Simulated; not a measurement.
# Si2Ir2La, a composed functional: a self-consistent calculation at fixed positions

Program: an electronic-structure code (development build), plane waves with its own PAW datasets. The cell matches entry 1539359 of the Crystallography Open Database, at 1.049 times its volume per atom.

## Input

Lengths are in Å, energies in eV and positions fractional. Keys for the starting density, mixing and convergence are left out.

```yaml
crystal:
  lattice:
    - [0.0, 4.160225, 0.0]
    - [4.160225, 0.0, 0.0]
    - [2.080113, 2.080113, -5.206887]
  atoms:
    - { symbol: Si, position: [0.373, 0.373, 0.254] }
    - { symbol: Si, position: [0.627, 0.627, 0.746] }
    - { symbol: Ir, position: [0.75, 0.25, 0.5] }
    - { symbol: Ir, position: [0.25, 0.75, 0.5] }
    - { symbol: La, position: [0.0, 0.0, 0.0] }
kpoints:
  mp_grid: { grid: [5, 5, 4], shift: [0.5, 0.5, 0.0] }
magnetization:
  spin_polarized: false
scf:
  occupations: { method: fermi_dirac }
  lower_state_search: "off"
hamiltonian:
  pseudopotentials: { kind: paw }
  xc: { exchange: r2scan, correlation: pbe }
basis:
  ecutwfc: 500
```

## Result

- Free energy: -31441.0402 eV per cell, -6288.2080 eV per atom (its zero depends on the PAW datasets)
- Energy extrapolated to zero smearing: -31441.0137 eV per cell
- Valence electrons: 53
- k-points at the start of the run: 33
- Spin: not polarised

Electrons near each atom are the smooth valence density's integral over a sphere (radii in Å: Si 1.40, Ir 1.40, La 1.40). The spheres may overlap, only waves up to 11 Å⁻¹ are summed, and the values aren't ionic charges.

| Atom | Electrons |
|---|---|
| Si 1 | 3.84 |
| Si 2 | 3.84 |
| Ir 3 | 16.17 |
| Ir 4 | 16.17 |
| La 5 | 8.22 |

Long-wave Fourier components of the smooth valence density, as its integral over the cell times exp(-iG·r), in electrons:

| h k l | d, Å | Re | Im |
|---|---|---|---|
| 0 0 1 | 5.207 | -20.8 | 0.00 |
| 0 1 0 | 3.863 | 3.12 | 0.00 |
| 0 1 1 | 3.863 | 3.12 | 0.00 |
| 1 0 0 | 3.863 | 3.12 | 0.00 |
| 1 0 1 | 3.863 | 3.12 | 0.00 |
| 1 -1 0 | 2.942 | -13.8 | 0.00 |
| 1 1 1 | 2.942 | -13.8 | 0.00 |
| 0 1 2 | 2.665 | 4.21 | 0.00 |
| 0 1 -1 | 2.665 | 4.20 | 0.00 |
| 1 0 2 | 2.665 | 4.21 | 0.00 |
| 1 0 -1 | 2.665 | 4.20 | 0.00 |
| 0 0 2 | 2.603 | 18.4 | 0.00 |
| 1 1 0 | 2.561 | 19.5 | 0.00 |
| 1 -1 1 | 2.561 | 19.5 | 0.00 |

This state isn't known to be the ground state.
